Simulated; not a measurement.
# Cs2Lu2Cd2Te6, a composed functional: a self-consistent calculation at fixed positions

Program: an electronic-structure code (development build), plane waves with its own PAW datasets. The cell is strained, with displaced atoms. It was generated, and needn't be a real material.

## Input

Lengths are in Å, energies in eV and positions fractional. Keys for the starting density, mixing and convergence are left out.

```yaml
crystal:
  lattice:
    - [4.248322, 0.086271, -0.030558]
    - [1.960694, -7.931588, -0.146926]
    - [0.080258, -0.182481, -11.627389]
  atoms:
    - { symbol: Cs, position: [0.785692, 0.500984, 0.240746] }
    - { symbol: Cs, position: [0.252208, 0.509202, 0.752172] }
    - { symbol: Lu, position: [0.000471, 0.983565, 0.494148] }
    - { symbol: Lu, position: [0.996911, 0.998352, 0.987112] }
    - { symbol: Cd, position: [0.444705, 0.084013, 0.268414] }
    - { symbol: Cd, position: [0.518933, 0.92041, 0.738804] }
    - { symbol: Te, position: [0.402864, 0.227983, 0.471318] }
    - { symbol: Te, position: [0.58675, 0.75203, 0.946472] }
    - { symbol: Te, position: [0.62231, 0.76787, 0.550098] }
    - { symbol: Te, position: [0.403397, 0.241525, 0.043465] }
    - { symbol: Te, position: [0.037031, 0.884317, 0.253828] }
    - { symbol: Te, position: [0.966849, 0.109355, 0.754244] }
kpoints:
  mp_grid: { grid: [4, 3, 2], shift: [0.5, 0.5, 0.0] }
magnetization:
  spin_polarized: false
scf:
  occupations: { method: fermi_dirac, width: 0.0786 }
  lower_state_search: "off"
hamiltonian:
  pseudopotentials: { kind: paw }
  xc: { exchange: { b88: 0.66, rpbe: 0.34 }, correlation: vwn5 }
basis:
  ecutwfc: 420
```

## Result

- Free energy: -100193.9855 eV per cell, -8349.4988 eV per atom (its zero depends on the PAW datasets)
- Energy extrapolated to zero smearing: -100193.9855 eV per cell
- Valence electrons: 204
- k-points at the start of the run: 12
- Spin: not polarised

Electrons near each atom are the smooth valence density's integral over a sphere (radii in Å: Cs 1.40, Lu 1.40, Cd 1.40, Te 1.40). The spheres may overlap, only waves up to 11 Å⁻¹ are summed, and the values aren't ionic charges.

| Atom | Electrons |
|---|---|
| Cs 1 | 6.72 |
| Cs 2 | 6.73 |
| Lu 3 | 23.02 |
| Lu 4 | 22.90 |
| Cd 5 | 18.95 |
| Cd 6 | 19.10 |
| Te 7 | 14.35 |
| Te 8 | 14.35 |
| Te 9 | 14.46 |
| Te 10 | 14.30 |
| Te 11 | 14.39 |
| Te 12 | 14.45 |

Long-wave Fourier components of the smooth valence density, as its integral over the cell times exp(-iG·r), in electrons:

| h k l | d, Å | Re | Im |
|---|---|---|---|
| 0 0 1 | 11.622 | -3.43 | 4.10 |
| 0 1 0 | 7.967 | 91.1 | 3.15 |
| 0 1 1 | 6.673 | -21.0 | -0.28 |
| 0 1 -1 | 6.473 | 9.18 | -3.58 |
| 0 0 2 | 5.811 | 15.4 | 5.79 |
| 0 1 2 | 4.769 | 8.18 | 6.58 |
| 0 1 -2 | 4.623 | 7.57 | -7.72 |
| 1 0 0 | 4.145 | -4.98 | -2.77 |
| 1 1 0 | 4.061 | -1.25 | 0.24 |
| 0 2 0 | 3.983 | 22.1 | 2.01 |
| 1 0 1 | 3.912 | -9.11 | -3.16 |
| 1 0 -1 | 3.896 | 12.2 | 1.99 |
| 0 0 3 | 3.874 | 4.38 | 6.62 |
| 1 1 1 | 3.861 | 26.2 | -1.90 |

This state isn't known to be the ground state.
